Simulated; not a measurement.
# Fe2P, r2SCAN: a self-consistent calculation at fixed positions

Program: an electronic-structure code (development build), plane waves with its own PAW datasets. The cell is a known structure type with other elements put in, at an estimated volume. It was generated, and needn't be a real material.

## Input

Lengths are in Å, energies in eV and positions fractional. Keys for the starting density, mixing and convergence are left out.

```yaml
crystal:
  lattice:
    - [0.0, 2.67342026, 2.67342026]
    - [2.67342026, 0.0, 2.67342026]
    - [2.67342026, 2.67342026, 0.0]
  atoms:
    - { symbol: Fe, position: [0.25, 0.25, 0.25] }
    - { symbol: Fe, position: [0.75, 0.75, 0.75] }
    - { symbol: P, position: [0.0, 0.0, 0.0] }
kpoints:
  mp_grid: { grid: [6, 6, 6], shift: [0.0, 0.0, 0.0] }
magnetization:
  spin_polarized: false
scf:
  occupations: { method: fermi_dirac }
  lower_state_search: "off"
hamiltonian:
  pseudopotentials: { kind: paw }
  xc: r2scan
basis:
  ecutwfc: 500
```

## Result

- Free energy: -9730.5894 eV per cell, -3243.5298 eV per atom (its zero depends on the PAW datasets)
- Energy extrapolated to zero smearing: -9730.4887 eV per cell
- Valence electrons: 37
- k-points at the start of the run: 16
- Spin: not polarised

Electrons near each atom are the smooth valence density's integral over a sphere (radii in Å: Fe 1.40, P 1.39). The spheres may overlap, only waves up to 11 Å⁻¹ are summed, and the values aren't ionic charges.

| Atom | Electrons |
|---|---|
| Fe 1 | 16.10 |
| Fe 2 | 16.10 |
| P 3 | 5.33 |

Long-wave Fourier components of the smooth valence density, as the integral over the cell of the density times exp(-iG·r), in electrons:

| h k l | d, Å | Re | Im |
|---|---|---|---|
| 0 0 1 | 3.087 | 1.87 | 0.00 |
| 0 1 0 | 3.087 | 1.87 | 0.00 |
| 1 0 0 | 3.087 | 1.87 | 0.00 |
| 1 1 1 | 3.087 | 1.87 | 0.00 |
| 0 1 1 | 2.673 | -20.0 | 0.00 |
| 1 0 1 | 2.673 | -20.0 | 0.00 |
| 1 1 0 | 2.673 | -20.0 | 0.00 |
| 1 2 1 | 1.890 | 16.0 | 0.00 |
| 2 1 1 | 1.890 | 16.0 | 0.00 |
| 0 1 -1 | 1.890 | 16.0 | 0.00 |
| 1 0 -1 | 1.890 | 16.0 | 0.00 |
| 1 1 2 | 1.890 | 16.0 | 0.00 |
| 1 -1 0 | 1.890 | 16.0 | 0.00 |
| 0 1 2 | 1.612 | -0.23 | 0.00 |

This state isn't known to be the ground state. Spin polarisation was switched off, and a magnetic state may lie much lower.
